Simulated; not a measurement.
# Sc2Au2, r2SCAN: a self-consistent calculation at fixed positions

Program: an electronic-structure code (development build), plane waves with its own PAW datasets. The cell is a crystal's, with a point defect. It was generated, and needn't be a real material.

## Input

Lengths are in Å, energies in eV and positions fractional. Keys for the starting density, mixing and convergence are left out.

```yaml
crystal:
  lattice:
    - [3.32333, 0.001957, -3.307861]
    - [-0.009211, 3.296676, -0.011168]
    - [3.311274, -0.020379, 3.295806]
  atoms:
    - { symbol: Sc, position: [0.00237, 0.481079, 0.541001] }
    - { symbol: Au, position: [0.512439, 0.471656, 0.027379] }
    - { symbol: Sc, position: [0.973088, 0.054416, 0.028836] }
    - { symbol: Au, position: [0.540645, 0.949546, 0.482396] }
kpoints:
  mp_grid: { grid: [4, 6, 4], shift: [0.5, 0.0, 0.5] }
magnetization:
  spin_polarized: false
scf:
  occupations: { method: fermi_dirac }
  lower_state_search: "off"
hamiltonian:
  pseudopotentials: { kind: paw }
  xc: r2scan
basis:
  ecutwfc: 500
```

## Result

- Free energy: -30609.0760 eV per cell, -7652.2690 eV per atom (its zero depends on the PAW datasets)
- Energy extrapolated to zero smearing: -30609.0300 eV per cell
- Valence electrons: 60
- k-points at the start of the run: 48
- Spin: not polarised

Electrons near each atom are the smooth valence density's integral over a sphere (radii in Å: Sc 1.40, Au 1.40). The spheres may overlap, only waves up to 11 Å⁻¹ are summed, and the values aren't ionic charges.

| Atom | Electrons |
|---|---|
| Sc 1 | 9.72 |
| Au 2 | 18.03 |
| Sc 3 | 9.78 |
| Au 4 | 18.03 |

Long-wave Fourier components of the smooth valence density, as its integral over the cell times exp(-iG·r), in electrons:

| h k l | d, Å | Re | Im |
|---|---|---|---|
| 1 0 0 | 4.689 | -13.5 | 6.45 |
| 0 0 1 | 4.672 | 0.02 | -3.70 |
| 1 0 1 | 3.317 | 0.52 | 3.04 |
| 1 0 -1 | 3.302 | -0.99 | -5.01 |
| 0 1 0 | 3.297 | -0.78 | -1.36 |
| 0 1 -1 | 2.705 | -9.47 | -4.64 |
| 1 1 0 | 2.698 | -0.09 | -1.11 |
| 1 -1 0 | 2.696 | 0.65 | 6.57 |
| 0 1 1 | 2.683 | -9.65 | -8.08 |
| 1 -1 1 | 2.345 | 25.3 | -8.00 |
| 2 0 0 | 2.345 | 26.2 | -4.25 |
| 1 1 -1 | 2.341 | 27.0 | 3.76 |
| 0 0 2 | 2.336 | 26.0 | -5.24 |
| 1 1 1 | 2.332 | 27.0 | -1.60 |

This state isn't known to be the ground state.
